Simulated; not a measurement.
# Br2Cu6S6, a composed functional: a self-consistent calculation at fixed positions

Program: an electronic-structure code (development build), plane waves with its own PAW datasets. The cell is a slab in vacuum. It was generated, and needn't be a real material.

## Input

Lengths are in Å, energies in eV and positions fractional. Keys for the starting density, mixing and convergence are left out.

```yaml
crystal:
  lattice:
    - [6.438125, 0.0, 0.0]
    - [-0.372523, 6.368309, 0.0]
    - [0.0, 0.0, 21.69095675]
  atoms:
    - { symbol: Br, position: [0.196922, 0.156231, 0.42847025] }
    - { symbol: Br, position: [0.733806, 0.730527, 0.60236788] }
    - { symbol: Cu, position: [0.399221, 0.492253, 0.42982347], spin: 1.0 }
    - { symbol: Cu, position: [0.161144, 0.355977, 0.50465494], spin: 1.0 }
    - { symbol: Cu, position: [0.503542, 0.20406, 0.46391089], spin: 1.0 }
    - { symbol: Cu, position: [0.509929, 0.405513, 0.59150121], spin: 1.0 }
    - { symbol: Cu, position: [0.749732, 0.539745, 0.49566274], spin: 1.0 }
    - { symbol: Cu, position: [0.415939, 0.682541, 0.53622945], spin: 1.0 }
    - { symbol: S, position: [0.08824, 0.685591, 0.4610348] }
    - { symbol: S, position: [0.271492, 0.107814, 0.58076485] }
    - { symbol: S, position: [0.766543, 0.358793, 0.39186838] }
    - { symbol: S, position: [0.816307, 0.22748, 0.54782015] }
    - { symbol: S, position: [0.571306, 0.828981, 0.43514077] }
    - { symbol: S, position: [0.229078, 0.508666, 0.60813162] }
kpoints:
  mp_grid: { grid: [3, 3, 1], shift: [0.5, 0.5, 0.0] }
magnetization:
  spin_polarized: true
scf:
  occupations: { method: fermi_dirac, width: 0.0184 }
hamiltonian:
  pseudopotentials: { kind: paw }
  xc:
    exchange: { pbe: { weight: 1.0, kappa: 0.627, mu: 0.1696 } }
    correlation: pbe
efield:
  axis: 3
  dipole_correction: true
basis:
  ecutwfc: 420
```

## Result

- Free energy: -50461.1018 eV per cell, -3604.3644 eV per atom (its zero depends on the PAW datasets)
- Energy extrapolated to zero smearing: -50461.0965 eV per cell
- Valence electrons: 164
- k-points at the start of the run: 5
- Spin: collinear
- Total spin moment of the cell: about 1.0 μB

Electrons near each atom are the smooth valence density's integral over a sphere (radii in Å: Br 1.40, Cu 1.40, S 1.32). The spheres may overlap, only waves up to 11 Å⁻¹ are summed, and the values aren't ionic charges. The spin moments are the program's own, from other spheres that don't overlap.

| Atom | Electrons | Spin moment, μB |
|---|---|---|
| Br 1 | 6.50 | 0.02 |
| Br 2 | 6.06 | 0.01 |
| Cu 3 | 18.84 | 0.02 |
| Cu 4 | 19.08 | 0.03 |
| Cu 5 | 18.99 | 0.05 |
| Cu 6 | 19.04 | -0.01 |
| Cu 7 | 18.59 | 0.13 |
| Cu 8 | 18.75 | 0.01 |
| S 9 | 5.11 | 0.07 |
| S 10 | 5.05 | 0.00 |
| S 11 | 5.00 | 0.22 |
| S 12 | 5.13 | 0.09 |
| S 13 | 5.11 | 0.09 |
| S 14 | 5.45 | 0.00 |

Long-wave Fourier components of the smooth valence density, as its integral over the cell times exp(-iG·r), in electrons:

| h k l | d, Å | Re | Im |
|---|---|---|---|
| 0 0 1 | 21.691 | -150 | 4.23 |
| 0 0 2 | 10.845 | 114 | -5.08 |
| 0 0 3 | 7.230 | -69.0 | 1.16 |
| 1 0 0 | 6.427 | -52.0 | -15.6 |
| 0 1 0 | 6.368 | -63.3 | -22.8 |
| 1 0 1 | 6.162 | 46.6 | 12.0 |
| 1 0 -1 | 6.162 | 47.2 | 17.5 |
| 0 1 1 | 6.110 | 53.8 | 16.5 |
| 0 1 -1 | 6.110 | 61.9 | 25.0 |
| 1 0 2 | 5.529 | -31.6 | -8.79 |
| 1 0 -2 | 5.529 | -34.0 | -15.7 |
| 0 1 2 | 5.492 | -36.6 | -8.70 |
| 0 1 -2 | 5.492 | -51.0 | -21.9 |
| 0 0 4 | 5.423 | 28.6 | 6.16 |

This state isn't known to be the ground state.
